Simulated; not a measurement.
# B2Cs2Br4, PBE: a self-consistent calculation at fixed positions

Program: an electronic-structure code (development build), plane waves with its own PAW datasets. The cell is a known structure type with other elements put in, at an estimated volume. It was generated, and needn't be a real material.

## Input

Lengths are in Å, energies in eV and positions fractional. Keys for the starting density, mixing and convergence are left out.

```yaml
crystal:
  lattice:
    - [3.832439, 6.303299, 0.0]
    - [3.832439, -6.303299, 0.0]
    - [2.380848, 0.0, -5.60892]
  atoms:
    - { symbol: B, position: [0.9967, 0.0033, 0.75] }
    - { symbol: B, position: [0.0033, 0.9967, 0.25] }
    - { symbol: Cs, position: [0.3547, 0.6453, 0.75] }
    - { symbol: Cs, position: [0.6453, 0.3547, 0.25] }
    - { symbol: Br, position: [0.28, 0.08, 0.908] }
    - { symbol: Br, position: [0.92, 0.72, 0.592] }
    - { symbol: Br, position: [0.72, 0.92, 0.092] }
    - { symbol: Br, position: [0.08, 0.28, 0.408] }
kpoints:
  mp_grid: { grid: [3, 3, 3], shift: [0.0, 0.0, 0.0] }
magnetization:
  spin_polarized: false
scf:
  occupations: { method: fermi_dirac, width: 0.0148 }
  lower_state_search: "off"
hamiltonian:
  pseudopotentials: { kind: paw }
  xc: pbe
basis:
  ecutwfc: 420
```

## Result

- Free energy: -22785.7687 eV per cell, -2848.2211 eV per atom (its zero depends on the PAW datasets)
- Energy extrapolated to zero smearing: -22785.7687 eV per cell
- Valence electrons: 52
- k-points at the start of the run: 10
- Spin: not polarised

Electrons near each atom are the smooth valence density's integral over a sphere (radii in Å: B 1.15, Cs 1.40, Br 1.40). The spheres may overlap, only waves up to 11 Å⁻¹ are summed, and the values aren't ionic charges.

| Atom | Electrons |
|---|---|
| B 1 | 2.33 |
| B 2 | 2.33 |
| Cs 3 | 6.68 |
| Cs 4 | 6.68 |
| Br 5 | 6.11 |
| Br 6 | 6.11 |
| Br 7 | 6.11 |
| Br 8 | 6.11 |

Long-wave Fourier components of the smooth valence density, as its integral over the cell times exp(-iG·r), in electrons:

| h k l | d, Å | Re | Im |
|---|---|---|---|
| 1 -1 0 | 6.303 | 8.61 | 0.00 |
| 0 1 0 | 6.157 | 4.63 | 0.00 |
| 1 0 0 | 6.157 | 4.63 | 0.00 |
| 0 1 1 | 5.102 | -2.64 | 0.00 |
| 1 0 1 | 5.102 | 2.64 | 0.00 |
| 1 -1 1 | 4.190 | -0.26 | 0.00 |
| 1 -1 -1 | 4.190 | 0.26 | 0.00 |
| 1 -2 0 | 3.610 | 8.75 | 0.00 |
| 2 -1 0 | 3.610 | 8.75 | 0.00 |
| 0 1 -1 | 3.583 | 15.2 | 0.00 |
| 1 0 -1 | 3.583 | -15.2 | 0.00 |
| 1 1 0 | 3.528 | 1.58 | 0.00 |
| 1 -2 -1 | 3.357 | 4.15 | 0.00 |
| 2 -1 1 | 3.357 | -4.15 | 0.00 |

This state isn't known to be the ground state.
